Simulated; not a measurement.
# Ni2Cl6Fe2, PBE: a self-consistent calculation at fixed positions

Program: an electronic-structure code (development build), plane waves with its own PAW datasets. The cell is a known structure type with other elements put in, then strained and with its atoms displaced. It was generated, and needn't be a real material.

## Input

Lengths are in Å, energies in eV and positions fractional. Keys for the starting density, mixing and convergence are left out.

```yaml
crystal:
  lattice:
    - [3.364784, 5.807047, 0.019861]
    - [-3.324127, 5.783575, 0.007715]
    - [0.010124, 0.013271, 5.605641]
  atoms:
    - { symbol: Ni, position: [0.396688, 0.308443, 0.745699] }
    - { symbol: Ni, position: [0.678875, 0.678667, 0.259183] }
    - { symbol: Cl, position: [0.167393, 0.154555, 0.265878] }
    - { symbol: Cl, position: [0.87111, 0.286451, 0.72656] }
    - { symbol: Cl, position: [0.680372, 0.175572, 0.241701] }
    - { symbol: Cl, position: [0.841679, 0.82939, 0.749593] }
    - { symbol: Cl, position: [0.150696, 0.680267, 0.241669] }
    - { symbol: Cl, position: [0.333788, 0.846782, 0.778471] }
    - { symbol: Fe, position: [0.99732, 0.009034, 0.006408] }
    - { symbol: Fe, position: [0.976313, 0.011309, 0.491854] }
kpoints:
  mp_grid: { grid: [3, 3, 3], shift: [0.0, 0.5, 0.5] }
magnetization:
  spin_polarized: false
scf:
  occupations: { method: fermi_dirac }
  lower_state_search: "off"
hamiltonian:
  pseudopotentials: { kind: paw }
  xc: pbe
basis:
  ecutwfc: 420
```

## Result

- Free energy: -27115.0551 eV per cell, -2711.5055 eV per atom (its zero depends on the PAW datasets)
- Energy extrapolated to zero smearing: -27114.7229 eV per cell
- Valence electrons: 110
- k-points at the start of the run: 14
- Spin: not polarised

Electrons near each atom are the smooth valence density's integral over a sphere (radii in Å: Ni 1.38, Cl 1.28, Fe 1.40). The spheres may overlap, only waves up to 11 Å⁻¹ are summed, and the values aren't ionic charges.

| Atom | Electrons |
|---|---|
| Ni 1 | 16.74 |
| Ni 2 | 16.73 |
| Cl 3 | 6.22 |
| Cl 4 | 6.38 |
| Cl 5 | 6.27 |
| Cl 6 | 6.20 |
| Cl 7 | 6.22 |
| Cl 8 | 6.17 |
| Fe 9 | 15.95 |
| Fe 10 | 16.10 |

Long-wave Fourier components of the smooth valence density, as its integral over the cell times exp(-iG·r), in electrons:

| h k l | d, Å | Re | Im |
|---|---|---|---|
| 1 0 0 | 5.811 | 16.5 | 6.77 |
| 1 1 0 | 5.795 | 20.6 | 2.89 |
| 0 1 0 | 5.776 | 23.9 | -2.81 |
| 0 0 1 | 5.606 | -1.17 | -1.38 |
| 1 0 1 | 4.045 | 15.6 | -9.49 |
| 1 1 1 | 4.039 | -17.5 | 2.57 |
| 0 1 -1 | 4.024 | -19.4 | 0.52 |
| 1 0 -1 | 4.023 | -16.1 | 3.32 |
| 0 1 1 | 4.021 | 21.3 | 2.59 |
| 1 1 -1 | 4.020 | 19.8 | -3.79 |
| 2 1 0 | 3.356 | 41.0 | -8.20 |
| 1 -1 0 | 3.344 | 42.6 | -3.48 |
| 1 2 0 | 3.335 | 44.1 | -8.66 |
| 2 0 0 | 2.905 | 9.14 | 6.82 |

This state isn't known to be the ground state.
